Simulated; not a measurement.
# Pt2H8K4, PBE: a self-consistent calculation at fixed positions

Program: an electronic-structure code (development build), plane waves with its own PAW datasets. The cell is strained, with displaced atoms. It was generated, and needn't be a real material.

## Input

Lengths are in Å, energies in eV and positions fractional. Keys for the starting density, mixing and convergence are left out.

```yaml
crystal:
  lattice:
    - [5.489343, -0.038827, -0.016871]
    - [-0.038827, 5.540402, -0.05555]
    - [-0.024437, -0.080459, 7.966872]
  atoms:
    - { symbol: Pt, position: [0.974228, 0.995001, 0.986938] }
    - { symbol: Pt, position: [0.475537, 0.510924, 0.490002] }
    - { symbol: H, position: [0.175159, 0.198695, 0.013232] }
    - { symbol: H, position: [0.307378, 0.666297, 0.495105] }
    - { symbol: H, position: [0.791328, 0.816354, 0.017426] }
    - { symbol: H, position: [0.716835, 0.283391, 0.525061] }
    - { symbol: H, position: [0.016532, 0.981675, 0.179425] }
    - { symbol: H, position: [0.490381, 0.495746, 0.714728] }
    - { symbol: H, position: [0.515602, 0.489009, 0.280254] }
    - { symbol: H, position: [0.014286, 0.01229, 0.788315] }
    - { symbol: K, position: [0.016543, 0.498167, 0.248451] }
    - { symbol: K, position: [0.977343, 0.526269, 0.729735] }
    - { symbol: K, position: [0.523189, 0.986099, 0.244766] }
    - { symbol: K, position: [0.479397, 0.992711, 0.754421] }
kpoints:
  mp_grid: { grid: [4, 3, 3], shift: [0.5, 0.0, 0.5] }
magnetization:
  spin_polarized: false
scf:
  occupations: { method: fermi_dirac }
  lower_state_search: "off"
hamiltonian:
  pseudopotentials: { kind: paw }
  xc: pbe
basis:
  ecutwfc: 420
```

## Result

- Free energy: -31326.5823 eV per cell, -2237.6130 eV per atom (its zero depends on the PAW datasets)
- Energy extrapolated to zero smearing: -31326.5823 eV per cell
- Valence electrons: 80
- k-points at the start of the run: 18
- Spin: not polarised

Electrons near each atom are the smooth valence density's integral over a sphere (radii in Å: Pt 1.40, H 0.66, K 1.40). The spheres may overlap, only waves up to 11 Å⁻¹ are summed, and the values aren't ionic charges.

| Atom | Electrons |
|---|---|
| Pt 1 | 17.73 |
| Pt 2 | 17.52 |
| H 3 | 0.76 |
| H 4 | 1.16 |
| H 5 | 0.90 |
| H 6 | 0.64 |
| H 7 | 0.77 |
| H 8 | 0.65 |
| H 9 | 0.69 |
| H 10 | 0.74 |
| K 11 | 7.86 |
| K 12 | 7.86 |
| K 13 | 7.86 |
| K 14 | 7.86 |

Long-wave Fourier components of the smooth valence density, as its integral over the cell times exp(-iG·r), in electrons:

| h k l | d, Å | Re | Im |
|---|---|---|---|
| 0 0 1 | 7.965 | -0.20 | 0.31 |
| 0 1 0 | 5.539 | 0.11 | 3.39 |
| 1 0 0 | 5.489 | 0.16 | 0.55 |
| 0 1 -1 | 4.591 | 32.8 | -2.77 |
| 1 0 -1 | 4.533 | 29.4 | 2.35 |
| 1 0 1 | 4.506 | 29.0 | 6.28 |
| 0 1 1 | 4.505 | 31.4 | 1.77 |
| 0 0 2 | 3.983 | 2.27 | 1.33 |
| 1 -1 0 | 3.927 | 5.69 | 4.84 |
| 1 1 0 | 3.872 | 5.47 | 3.68 |
| 1 -1 1 | 3.536 | 7.67 | -0.84 |
| 1 -1 -1 | 3.509 | -0.41 | -1.33 |
| 1 1 -1 | 3.508 | -4.19 | 0.56 |
| 1 1 1 | 3.457 | -0.91 | 1.61 |

This state isn't known to be the ground state.
